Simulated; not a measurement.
# BrSiBi2O4, a composed functional: a self-consistent calculation at fixed positions

Program: an electronic-structure code (development build), plane waves with its own PAW datasets. The cell is a known structure type with other elements put in, at an estimated volume. It was generated, and needn't be a real material.

## Input

Lengths are in Å, energies in eV and positions fractional. Keys for the starting density, mixing and convergence are left out.

```yaml
crystal:
  lattice:
    - [3.786896, 0.0, 0.0]
    - [0.0, 3.786896, 0.0]
    - [0.0, 0.0, 8.908177]
  atoms:
    - { symbol: Br, position: [0.0, 0.0, 0.5] }
    - { symbol: Si, position: [0.0, 0.0, 0.0] }
    - { symbol: Bi, position: [0.5, 0.5, 0.7256] }
    - { symbol: Bi, position: [0.5, 0.5, 0.2744] }
    - { symbol: O, position: [0.5, 0.0, 0.841] }
    - { symbol: O, position: [0.0, 0.5, 0.841] }
    - { symbol: O, position: [0.5, 0.0, 0.159] }
    - { symbol: O, position: [0.0, 0.5, 0.159] }
kpoints:
  mp_grid: { grid: [5, 5, 2], shift: [0.5, 0.5, 0.0] }
magnetization:
  spin_polarized: false
scf:
  occupations: { method: fermi_dirac, width: 0.1208 }
  lower_state_search: "off"
hamiltonian:
  pseudopotentials: { kind: paw }
  xc: { exchange: { pbe: 0.18, rpbe: 0.82 }, correlation: pbesol }
basis:
  ecutwfc: 420
```

## Result

- Free energy: -30564.8358 eV per cell, -3820.6045 eV per atom (its zero depends on the PAW datasets)
- Energy extrapolated to zero smearing: -30564.7731 eV per cell
- Valence electrons: 65
- k-points at the start of the run: 12
- Spin: not polarised

Electrons near each atom are the smooth valence density's integral over a sphere (radii in Å: Br 1.40, Si 1.40, Bi 1.40, O 0.95). The spheres may overlap, only waves up to 11 Å⁻¹ are summed, and the values aren't ionic charges.

| Atom | Electrons |
|---|---|
| Br 1 | 6.14 |
| Si 2 | 2.66 |
| Bi 3 | 12.91 |
| Bi 4 | 12.91 |
| O 5 | 5.68 |
| O 6 | 5.68 |
| O 7 | 5.68 |
| O 8 | 5.68 |

Long-wave Fourier components of the smooth valence density, as its integral over the cell times exp(-iG·r), in electrons:

| h k l | d, Å | Re | Im |
|---|---|---|---|
| 0 0 1 | 8.908 | 5.42 | 0.00 |
| 0 0 2 | 4.454 | -22.4 | 0.00 |
| 0 1 0 | 3.787 | -13.6 | 0.00 |
| 1 0 0 | 3.787 | -13.6 | 0.00 |
| 0 1 1 | 3.485 | 0.55 | 0.00 |
| 0 1 -1 | 3.485 | 0.55 | 0.00 |
| 1 0 1 | 3.485 | 0.55 | 0.00 |
| 1 0 -1 | 3.485 | 0.55 | 0.00 |
| 0 0 3 | 2.969 | -12.6 | 0.00 |
| 0 1 2 | 2.885 | 17.8 | 0.00 |
| 0 1 -2 | 2.885 | 17.8 | 0.00 |
| 1 0 2 | 2.885 | 17.8 | 0.00 |
| 1 0 -2 | 2.885 | 17.8 | 0.00 |
| 1 1 0 | 2.678 | 0.09 | 0.00 |

This state isn't known to be the ground state.
